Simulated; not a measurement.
# YSbCo, PBE: a self-consistent calculation at fixed positions

Program: an electronic-structure code (development build), plane waves with its own PAW datasets. The cell is a known structure type with other elements put in, then strained and with its atoms displaced. It was generated, and needn't be a real material.

## Input

Lengths are in Å, energies in eV and positions fractional. Keys for the starting density, mixing and convergence are left out.

```yaml
crystal:
  lattice:
    - [0.017639, 3.199251, 3.217534]
    - [3.166173, 0.067797, 3.167375]
    - [3.199133, 3.182052, 0.034838]
  atoms:
    - { symbol: "Y", position: [0.516133, 0.503042, 0.518715] }
    - { symbol: Sb, position: [0.996083, 0.975706, 0.983253] }
    - { symbol: Co, position: [0.285405, 0.232627, 0.253863] }
kpoints:
  mp_grid: { grid: [5, 5, 5], shift: [0.5, 0.0, 0.0] }
magnetization:
  spin_polarized: false
scf:
  occupations: { method: cold, width: 0.0202 }
  lower_state_search: "off"
hamiltonian:
  pseudopotentials: { kind: paw }
  xc: pbe
basis:
  ecutwfc: 420
```

## Result

- Free energy: -15460.7668 eV per cell, -5153.5889 eV per atom (its zero depends on the PAW datasets)
- Energy extrapolated to zero smearing: -15460.7670 eV per cell
- Valence electrons: 43
- k-points at the start of the run: 63
- Spin: not polarised

Electrons near each atom are the smooth valence density's integral over a sphere (radii in Å: Y 1.40, Sb 1.40, Co 1.39). The spheres may overlap, only waves up to 11 Å⁻¹ are summed, and the values aren't ionic charges.

| Atom | Electrons |
|---|---|
| Y 1 | 9.08 |
| Sb 2 | 13.30 |
| Co 3 | 16.82 |

Long-wave Fourier components of the smooth valence density, as its integral over the cell times exp(-iG·r), in electrons:

| h k l | d, Å | Re | Im |
|---|---|---|---|
| 1 1 1 | 3.705 | 5.53 | 18.3 |
| 1 0 0 | 3.677 | 0.80 | -12.6 |
| 0 0 1 | 3.651 | 3.51 | -12.0 |
| 0 1 0 | 3.600 | 5.23 | -12.0 |
| 1 1 0 | 3.174 | 1.78 | 2.44 |
| 0 1 1 | 3.174 | 1.57 | 0.49 |
| 1 0 1 | 3.156 | 2.02 | 3.16 |
| 2 1 1 | 2.269 | 19.7 | -2.89 |
| 1 1 2 | 2.256 | 19.9 | -0.38 |
| 1 0 -1 | 2.250 | 20.5 | -2.56 |
| 1 2 1 | 2.239 | 19.9 | 1.63 |
| 1 -1 0 | 2.220 | 19.8 | -4.51 |
| 0 1 -1 | 2.208 | 20.2 | 2.02 |
| 2 2 1 | 1.927 | 0.21 | -5.50 |

This state isn't known to be the ground state.
